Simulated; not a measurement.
# O6NiMoSr2, r2SCAN: a self-consistent calculation at fixed positions

Program: an electronic-structure code (development build), plane waves with its own PAW datasets. The cell is strained, with displaced atoms. It was generated, and needn't be a real material.

## Input

Lengths are in Å, energies in eV and positions fractional. Keys for the starting density, mixing and convergence are left out.

```yaml
crystal:
  lattice:
    - [-0.24216, 5.348095, 0.145759]
    - [5.986742, -0.24216, -0.027713]
    - [2.892005, 2.449276, -4.117438]
  atoms:
    - { symbol: O, position: [0.248792, 0.258407, 0.48362] }
    - { symbol: O, position: [0.772049, 0.752924, 0.467094] }
    - { symbol: Ni, position: [0.457641, 0.482904, 0.038453] }
    - { symbol: Mo, position: [0.977134, 0.980916, 0.027255] }
    - { symbol: Sr, position: [0.76087, 0.239248, 0.511537] }
    - { symbol: Sr, position: [0.243467, 0.765364, 0.497396] }
    - { symbol: O, position: [0.208957, 0.239042, 0.012318] }
    - { symbol: O, position: [0.301291, 0.773576, 0.990294] }
    - { symbol: O, position: [0.740354, 0.737092, 0.021891] }
    - { symbol: O, position: [0.760104, 0.24768, 0.982378] }
kpoints:
  mp_grid: { grid: [4, 4, 4], shift: [0.5, 0.0, 0.5] }
magnetization:
  spin_polarized: false
scf:
  occupations: { method: fermi_dirac }
  lower_state_search: "off"
hamiltonian:
  pseudopotentials: { kind: paw }
  xc: r2scan
basis:
  ecutwfc: 500
```

## Result

- Free energy: -21340.6736 eV per cell, -2134.0674 eV per atom (its zero depends on the PAW datasets)
- Energy extrapolated to zero smearing: -21340.5844 eV per cell
- Valence electrons: 88
- k-points at the start of the run: 32
- Spin: not polarised

Electrons near each atom are the smooth valence density's integral over a sphere (radii in Å: O 0.95, Ni 1.38, Mo 1.40, Sr 1.40). The spheres may overlap, only waves up to 11 Å⁻¹ are summed, and the values aren't ionic charges.

| Atom | Electrons |
|---|---|
| O 1 | 5.68 |
| O 2 | 5.74 |
| Ni 3 | 17.96 |
| Mo 4 | 13.46 |
| Sr 5 | 8.00 |
| Sr 6 | 7.98 |
| O 7 | 5.76 |
| O 8 | 5.64 |
| O 9 | 5.73 |
| O 10 | 5.64 |

Long-wave Fourier components of the smooth valence density, as its integral over the cell times exp(-iG·r), in electrons:

| h k l | d, Å | Re | Im |
|---|---|---|---|
| 0 1 1 | 4.869 | -3.44 | 1.79 |
| 0 1 0 | 4.841 | -3.43 | -0.61 |
| 1 0 0 | 4.600 | -3.70 | -2.34 |
| 1 0 1 | 4.390 | -7.24 | -0.33 |
| 0 0 1 | 4.172 | 22.2 | -6.78 |
| 1 -1 0 | 4.155 | 22.6 | 4.50 |
| 1 1 1 | 3.817 | 22.0 | 1.02 |
| 1 -1 -1 | 3.011 | 20.1 | 12.3 |
| 0 2 1 | 2.985 | 21.1 | 0.42 |
| 1 -1 1 | 2.881 | 20.0 | -3.38 |
| 1 1 0 | 2.864 | 19.0 | 3.13 |
| 1 1 2 | 2.771 | 19.5 | -5.32 |
| 2 0 1 | 2.664 | 19.2 | 4.86 |
| 1 -2 -1 | 2.597 | -4.16 | -3.23 |

This state isn't known to be the ground state.
